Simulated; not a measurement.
# Ni4V8Se16, r2SCAN: a self-consistent calculation at fixed positions

Program: an electronic-structure code (development build), plane waves with its own PAW datasets. The cell is strained, with displaced atoms. It was generated, and needn't be a real material.

## Input

Lengths are in Å, energies in eV and positions fractional. Keys for the starting density, mixing and convergence are left out.

```yaml
crystal:
  lattice:
    - [3.120727, 5.133928, -0.012674]
    - [6.105532, -3.341653, -0.076915]
    - [-2.664175, -1.771869, -11.18504]
  atoms:
    - { symbol: Ni, position: [0.011752, 0.021672, 0.021786] }
    - { symbol: Ni, position: [0.008326, 0.490677, 0.993845] }
    - { symbol: Ni, position: [0.481653, 0.265827, 0.995588] }
    - { symbol: Ni, position: [0.472057, 0.75037, 0.999402] }
    - { symbol: V, position: [0.868759, 0.413039, 0.75924] }
    - { symbol: V, position: [0.863822, 0.902078, 0.743983] }
    - { symbol: V, position: [0.344182, 0.143673, 0.745391] }
    - { symbol: V, position: [0.347344, 0.642942, 0.744282] }
    - { symbol: V, position: [0.636045, 0.32982, 0.253161] }
    - { symbol: V, position: [0.643562, 0.845501, 0.241594] }
    - { symbol: V, position: [0.167659, 0.091549, 0.271992] }
    - { symbol: V, position: [0.142343, 0.60424, 0.252616] }
    - { symbol: Se, position: [0.961218, 0.145905, 0.627179] }
    - { symbol: Se, position: [0.965322, 0.640976, 0.636598] }
    - { symbol: Se, position: [0.504783, 0.415467, 0.651878] }
    - { symbol: Se, position: [0.454331, 0.911366, 0.624824] }
    - { symbol: Se, position: [0.529773, 0.108837, 0.364914] }
    - { symbol: Se, position: [0.510672, 0.576787, 0.376714] }
    - { symbol: Se, position: [0.032293, 0.347628, 0.368978] }
    - { symbol: Se, position: [0.0067, 0.833616, 0.356267] }
    - { symbol: Se, position: [0.213677, 0.290228, 0.103053] }
    - { symbol: Se, position: [0.206207, 0.77939, 0.10124] }
    - { symbol: Se, position: [0.725589, 0.018794, 0.087589] }
    - { symbol: Se, position: [0.705463, 0.545715, 0.096222] }
    - { symbol: Se, position: [0.280239, 0.460049, 0.886312] }
    - { symbol: Se, position: [0.250529, 0.992657, 0.894066] }
    - { symbol: Se, position: [0.753296, 0.21626, 0.891792] }
    - { symbol: Se, position: [0.804153, 0.718011, 0.897565] }
kpoints:
  mp_grid: { grid: [3, 3, 2], shift: [0.0, 0.5, 0.0] }
magnetization:
  spin_polarized: false
scf:
  occupations: { method: gaussian, width: 0.0144 }
  lower_state_search: "off"
hamiltonian:
  pseudopotentials: { kind: paw }
  xc: r2scan
basis:
  ecutwfc: 500
```

## Result

- Free energy: -134375.3828 eV per cell, -4799.1208 eV per atom (its zero depends on the PAW datasets)
- Energy extrapolated to zero smearing: -134375.3808 eV per cell
- Valence electrons: 432
- k-points at the start of the run: 10
- Spin: not polarised

Electrons near each atom are the smooth valence density's integral over a sphere (radii in Å: Ni 1.38, V 1.40, Se 1.40). The spheres may overlap, only waves up to 11 Å⁻¹ are summed, and the values aren't ionic charges.

| Atom | Electrons |
|---|---|
| Ni 1 | 18.76 |
| Ni 2 | 18.55 |
| Ni 3 | 18.58 |
| Ni 4 | 18.37 |
| V 5 | 12.67 |
| V 6 | 12.44 |
| V 7 | 12.59 |
| V 8 | 12.60 |
| V 9 | 12.34 |
| V 10 | 12.40 |
| V 11 | 12.58 |
| V 12 | 12.63 |
| Se 13 | 15.24 |
| Se 14 | 15.38 |
| Se 15 | 15.51 |
| Se 16 | 15.24 |
| Se 17 | 15.45 |
| Se 18 | 15.20 |
| Se 19 | 15.28 |
| Se 20 | 15.50 |
| Se 21 | 15.62 |
| Se 22 | 15.63 |
| Se 23 | 15.65 |
| Se 24 | 15.47 |
| Se 25 | 15.76 |
| Se 26 | 15.50 |
| Se 27 | 15.48 |
| Se 28 | 15.44 |

Long-wave Fourier components of the smooth valence density, as its integral over the cell times exp(-iG·r), in electrons:

| h k l | d, Å | Re | Im |
|---|---|---|---|
| 0 0 1 | 11.205 | 84.6 | 2.65 |
| 0 1 0 | 6.912 | -3.89 | -4.41 |
| 0 1 -1 | 6.193 | -4.08 | 4.11 |
| 1 0 0 | 5.821 | 3.94 | -7.22 |
| 1 0 -1 | 5.773 | 4.48 | -5.54 |
| 0 1 1 | 5.614 | 1.44 | -5.95 |
| 0 0 2 | 5.603 | -4.99 | 2.12 |
| 1 0 1 | 4.717 | 0.32 | -4.34 |
| 1 0 -2 | 4.641 | -4.72 | 0.71 |
| 0 1 -2 | 4.606 | -9.36 | 5.60 |
| 1 1 -1 | 4.600 | -5.49 | 2.24 |
| 1 1 0 | 4.490 | 2.09 | 5.90 |
| 1 -1 0 | 4.415 | 5.56 | -6.47 |
| 1 -1 -1 | 4.279 | 1.78 | 3.73 |

This state isn't known to be the ground state.
